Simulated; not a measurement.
# Ce2H2Ge2Co2, r2SCAN: a self-consistent calculation at fixed positions

Program: an electronic-structure code (development build), plane waves with its own PAW datasets. The cell matches entry 1533358 of the Crystallography Open Database, at 1.019 times its volume per atom.

## Input

Lengths are in Å, energies in eV and positions fractional. Keys for the starting density, mixing and convergence are left out.

```yaml
crystal:
  lattice:
    - [4.065479, 0.0, 0.0]
    - [0.0, 4.065479, 0.0]
    - [0.0, 0.0, 7.783782]
  atoms:
    - { symbol: Ce, position: [0.25, 0.25, 0.6709] }
    - { symbol: Ce, position: [0.75, 0.75, 0.3291] }
    - { symbol: H, position: [0.25, 0.75, 0.5] }
    - { symbol: H, position: [0.75, 0.25, 0.5] }
    - { symbol: Ge, position: [0.25, 0.25, 0.1643] }
    - { symbol: Ge, position: [0.75, 0.75, 0.8357] }
    - { symbol: Co, position: [0.75, 0.25, 0.0] }
    - { symbol: Co, position: [0.25, 0.75, 0.0] }
kpoints:
  mp_grid: { grid: [5, 5, 3], shift: [0.5, 0.5, 0.0] }
magnetization:
  spin_polarized: false
scf:
  occupations: { method: fermi_dirac }
  lower_state_search: standard
hamiltonian:
  pseudopotentials: { kind: paw }
  xc: r2scan
basis:
  ecutwfc: 500
```

## Result

- Free energy: -32084.7625 eV per cell, -4010.5953 eV per atom (its zero depends on the PAW datasets)
- Energy extrapolated to zero smearing: -32084.5879 eV per cell
- Valence electrons: 88
- k-points at the start of the run: 12
- Spin: not polarised

Electrons near each atom are the smooth valence density's integral over a sphere (radii in Å: Ce 1.40, H 0.66, Ge 1.40, Co 1.39). The spheres may overlap, only waves up to 11 Å⁻¹ are summed, and the values aren't ionic charges.

| Atom | Electrons |
|---|---|
| Ce 1 | 9.25 |
| Ce 2 | 9.25 |
| H 3 | 0.67 |
| H 4 | 0.67 |
| Ge 5 | 13.22 |
| Ge 6 | 13.22 |
| Co 7 | 16.73 |
| Co 8 | 16.73 |

Long-wave Fourier components of the smooth valence density, as its integral over the cell times exp(-iG·r), in electrons:

| h k l | d, Å | Re | Im |
|---|---|---|---|
| 0 0 1 | 7.784 | 34.3 | 0.00 |
| 0 0 2 | 3.892 | 12.2 | 0.00 |
| 0 1 1 | 3.604 | -7.94 | 0.00 |
| 0 1 -1 | 3.604 | 7.94 | 0.00 |
| 1 0 1 | 3.604 | -7.94 | 0.00 |
| 1 0 -1 | 3.604 | 7.94 | 0.00 |
| 1 1 0 | 2.875 | -1.06 | 0.00 |
| 1 -1 0 | 2.875 | 1.06 | 0.00 |
| 0 1 2 | 2.811 | -23.0 | 0.00 |
| 0 1 -2 | 2.811 | 23.0 | 0.00 |
| 1 0 2 | 2.811 | -23.0 | 0.00 |
| 1 0 -2 | 2.811 | 23.0 | 0.00 |
| 1 1 1 | 2.697 | 16.7 | 0.00 |
| 1 1 -1 | 2.697 | 16.7 | 0.00 |

This state isn't known to be the ground state.
